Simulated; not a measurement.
# As4, PBE: a self-consistent calculation at fixed positions

Program: an electronic-structure code (development build), plane waves with its own PAW datasets. The cell is a known structure type with other elements put in, then strained and with its atoms displaced. It was generated, and needn't be a real material.

## Input

Lengths are in Å, energies in eV and positions fractional. Keys for the starting density, mixing and convergence are left out.

```yaml
crystal:
  lattice:
    - [3.487754, 0.022446, 0.027426]
    - [1.708402, -5.566565, -0.052843]
    - [-0.036206, -0.055594, -4.652112]
  atoms:
    - { symbol: As, position: [0.104438, 0.78393, 0.928052] }
    - { symbol: As, position: [0.403463, 0.196956, 0.420574] }
    - { symbol: As, position: [0.897259, 0.208872, 0.078649] }
    - { symbol: As, position: [0.588015, 0.795017, 0.576051] }
kpoints:
  mp_grid: { grid: [5, 3, 4], shift: [0.5, 0.5, 0.5] }
magnetization:
  spin_polarized: false
scf:
  occupations: { method: fermi_dirac, width: 0.1462 }
  lower_state_search: "off"
hamiltonian:
  pseudopotentials: { kind: paw }
  xc: pbe
basis:
  ecutwfc: 420
```

## Result

- Free energy: -19424.0900 eV per cell, -4856.0225 eV per atom (its zero depends on the PAW datasets)
- Energy extrapolated to zero smearing: -19424.0803 eV per cell
- Valence electrons: 60
- k-points at the start of the run: 30
- Spin: not polarised

Electrons near each atom are the smooth valence density's integral over a sphere (radii in Å: As 1.40). The spheres may overlap, only waves up to 11 Å⁻¹ are summed, and the values aren't ionic charges.

| Atom | Electrons |
|---|---|
| As 1 | 14.14 |
| As 2 | 14.27 |
| As 3 | 14.18 |
| As 4 | 14.23 |

Long-wave Fourier components of the smooth valence density, as its integral over the cell times exp(-iG·r), in electrons:

| h k l | d, Å | Re | Im |
|---|---|---|---|
| 0 1 0 | 5.576 | 14.0 | 0.34 |
| 0 0 1 | 4.651 | 0.16 | -0.69 |
| 0 1 1 | 3.614 | -21.1 | -0.58 |
| 0 1 -1 | 3.531 | 18.3 | 0.68 |
| 1 0 0 | 3.340 | -0.89 | -0.57 |
| 1 1 0 | 3.317 | 0.00 | -0.57 |
| 0 2 0 | 2.788 | -32.5 | -1.55 |
| 1 0 -1 | 2.742 | 27.0 | 0.44 |
| 1 1 -1 | 2.710 | 25.6 | 1.00 |
| 1 1 1 | 2.691 | 25.8 | 1.11 |
| 1 0 1 | 2.685 | 27.3 | -0.14 |
| 1 -1 0 | 2.559 | -2.40 | 0.21 |
| 1 2 0 | 2.528 | -1.20 | 0.19 |
| 0 2 1 | 2.417 | -9.54 | 0.05 |

This state isn't known to be the ground state.
